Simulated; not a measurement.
# Tb4In2, r2SCAN +U: a self-consistent calculation at fixed positions

Program: an electronic-structure code (development build), plane waves with its own PAW datasets. The cell is a known structure type with other elements put in, at an estimated volume. It was generated, and needn't be a real material.

## Input

Lengths are in Å, energies in eV and positions fractional. Keys for the starting density, mixing and convergence are left out.

```yaml
crystal:
  lattice:
    - [2.64936545, 4.58883136, 0.0]
    - [-2.64936545, 4.58883136, 0.0]
    - [0.0, 0.0, 6.6216772]
  atoms:
    - { symbol: Tb, position: [0.3333, 0.3334, 0.75], spin: 6.0 }
    - { symbol: Tb, position: [0.6666, 0.6667, 0.25], spin: 6.0 }
    - { symbol: In, position: [0.3333, 0.3334, 0.25] }
    - { symbol: In, position: [0.6666, 0.6667, 0.75] }
    - { symbol: Tb, position: [0.0, 0.0, 0.0], spin: 6.0 }
    - { symbol: Tb, position: [0.0, 0.0, 0.5], spin: 6.0 }
kpoints:
  mp_grid: { grid: [4, 4, 3], shift: [0.0, 0.0, 0.0] }
magnetization:
  spin_polarized: true
scf:
  occupations: { method: fermi_dirac }
hamiltonian:
  pseudopotentials: { kind: paw }
  xc: r2scan
  hubbard: { projectors: atomic, sites: [{ species: Tb, l: f, u_eff: 7.38 }] }
basis:
  ecutwfc: 500
```

## Result

- Free energy: -51053.6135 eV per cell, -8508.9356 eV per atom (its zero depends on the PAW datasets)
- Energy extrapolated to zero smearing: -51053.5374 eV per cell
- Valence electrons: 102
- k-points at the start of the run: 26 (the crystal's symmetry wasn't imposed)
- Spin: collinear
- Total spin moment of the cell: about 26.6 μB

Electrons near each atom are the smooth valence density's integral over a sphere (radii in Å: Tb 1.40, In 1.40). The spheres may overlap, only waves up to 11 Å⁻¹ are summed, and the values aren't ionic charges. The spin moments are the program's own, from other spheres that don't overlap.

| Atom | Electrons | Spin moment, μB |
|---|---|---|
| Tb 1 | 16.73 | 6.29 |
| Tb 2 | 16.73 | 6.29 |
| In 3 | 11.63 | -0.11 |
| In 4 | 11.63 | -0.11 |
| Tb 5 | 16.72 | 6.50 |
| Tb 6 | 16.72 | 6.50 |

Long-wave Fourier components of the smooth valence density, as its integral over the cell times exp(-iG·r), in electrons:

| h k l | d, Å | Re | Im |
|---|---|---|---|
| 0 1 0 | 4.589 | 4.65 | 0.01 |
| 1 0 0 | 4.589 | 4.65 | -0.01 |
| 1 1 0 | 4.589 | 4.66 | 0.00 |
| 0 1 1 | 3.772 | 7.40 | 0.00 |
| 0 1 -1 | 3.772 | -7.40 | 0.00 |
| 1 0 1 | 3.772 | 7.40 | 0.00 |
| 1 0 -1 | 3.772 | -7.40 | 0.00 |
| 1 1 1 | 3.772 | -7.40 | 0.00 |
| 1 1 -1 | 3.772 | 7.40 | 0.00 |
| 0 0 2 | 3.311 | -16.6 | 0.00 |
| 0 1 2 | 2.685 | 38.0 | 0.00 |
| 0 1 -2 | 2.685 | 38.0 | -0.01 |
| 1 0 2 | 2.685 | 38.0 | 0.01 |
| 1 0 -2 | 2.685 | 38.0 | 0.00 |

This state isn't known to be the ground state. An open f shell has many self-consistent states, and a run often ends in a higher one.
